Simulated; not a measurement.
# Ho2B4Ge4, PBE: a self-consistent calculation at fixed positions

Program: an electronic-structure code (development build), plane waves with its own PAW datasets. The cell is a known structure type with other elements put in, then strained and with its atoms displaced. It was generated, and needn't be a real material.

## Input

Lengths are in Å, energies in eV and positions fractional. Keys for the starting density, mixing and convergence are left out.

```yaml
crystal:
  lattice:
    - [5.966713, 0.024359, 0.021559]
    - [0.024359, 5.886318, -0.119552]
    - [0.014272, -0.079145, 3.85624]
  atoms:
    - { symbol: Ho, position: [0.004755, 0.998156, 0.995585] }
    - { symbol: Ho, position: [0.507766, 0.509011, 0.007348] }
    - { symbol: B, position: [0.382705, 0.865191, 0.505479] }
    - { symbol: B, position: [0.148062, 0.364092, 0.500977] }
    - { symbol: B, position: [0.63586, 0.13676, 0.501989] }
    - { symbol: B, position: [0.864639, 0.641033, 0.489578] }
    - { symbol: Ge, position: [0.159848, 0.660029, 0.485815] }
    - { symbol: Ge, position: [0.328161, 0.162639, 0.482105] }
    - { symbol: Ge, position: [0.853453, 0.336193, 0.502489] }
    - { symbol: Ge, position: [0.659704, 0.836326, 0.485659] }
kpoints:
  mp_grid: { grid: [3, 3, 5], shift: [0.0, 0.5, 0.0] }
magnetization:
  spin_polarized: false
scf:
  occupations: { method: fermi_dirac }
  lower_state_search: "off"
hamiltonian:
  pseudopotentials: { kind: paw }
  xc: pbe
basis:
  ecutwfc: 420
```

## Result

- Free energy: -40424.6429 eV per cell, -4042.4643 eV per atom (its zero depends on the PAW datasets)
- Energy extrapolated to zero smearing: -40424.0019 eV per cell
- Valence electrons: 110
- k-points at the start of the run: 23
- Spin: not polarised

Electrons near each atom are the smooth valence density's integral over a sphere (radii in Å: Ho 1.40, B 1.15, Ge 1.40). The spheres may overlap, only waves up to 11 Å⁻¹ are summed, and the values aren't ionic charges.

| Atom | Electrons |
|---|---|
| Ho 1 | 19.03 |
| Ho 2 | 19.07 |
| B 3 | 3.98 |
| B 4 | 4.28 |
| B 5 | 3.76 |
| B 6 | 4.02 |
| Ge 7 | 14.45 |
| Ge 8 | 14.59 |
| Ge 9 | 14.42 |
| Ge 10 | 14.76 |

Long-wave Fourier components of the smooth valence density, as its integral over the cell times exp(-iG·r), in electrons:

| h k l | d, Å | Re | Im |
|---|---|---|---|
| 1 0 0 | 5.966 | 1.34 | -0.65 |
| 0 1 0 | 5.883 | -0.09 | 1.18 |
| 1 1 0 | 4.207 | 15.0 | -3.02 |
| 1 -1 0 | 4.171 | 17.3 | 1.26 |
| 0 0 1 | 3.854 | -20.3 | -3.37 |
| 0 1 -1 | 3.286 | -0.62 | 0.55 |
| 1 0 1 | 3.248 | -2.10 | 2.65 |
| 1 0 -1 | 3.226 | -0.18 | -0.53 |
| 0 1 1 | 3.165 | 1.00 | 1.55 |
| 2 0 0 | 2.983 | 9.92 | -2.23 |
| 0 2 0 | 2.941 | 8.11 | -1.42 |
| 1 -1 1 | 2.880 | 38.3 | -2.51 |
| 1 1 -1 | 2.876 | 39.6 | -2.19 |
| 1 1 1 | 2.808 | 40.4 | 0.72 |

This state isn't known to be the ground state.
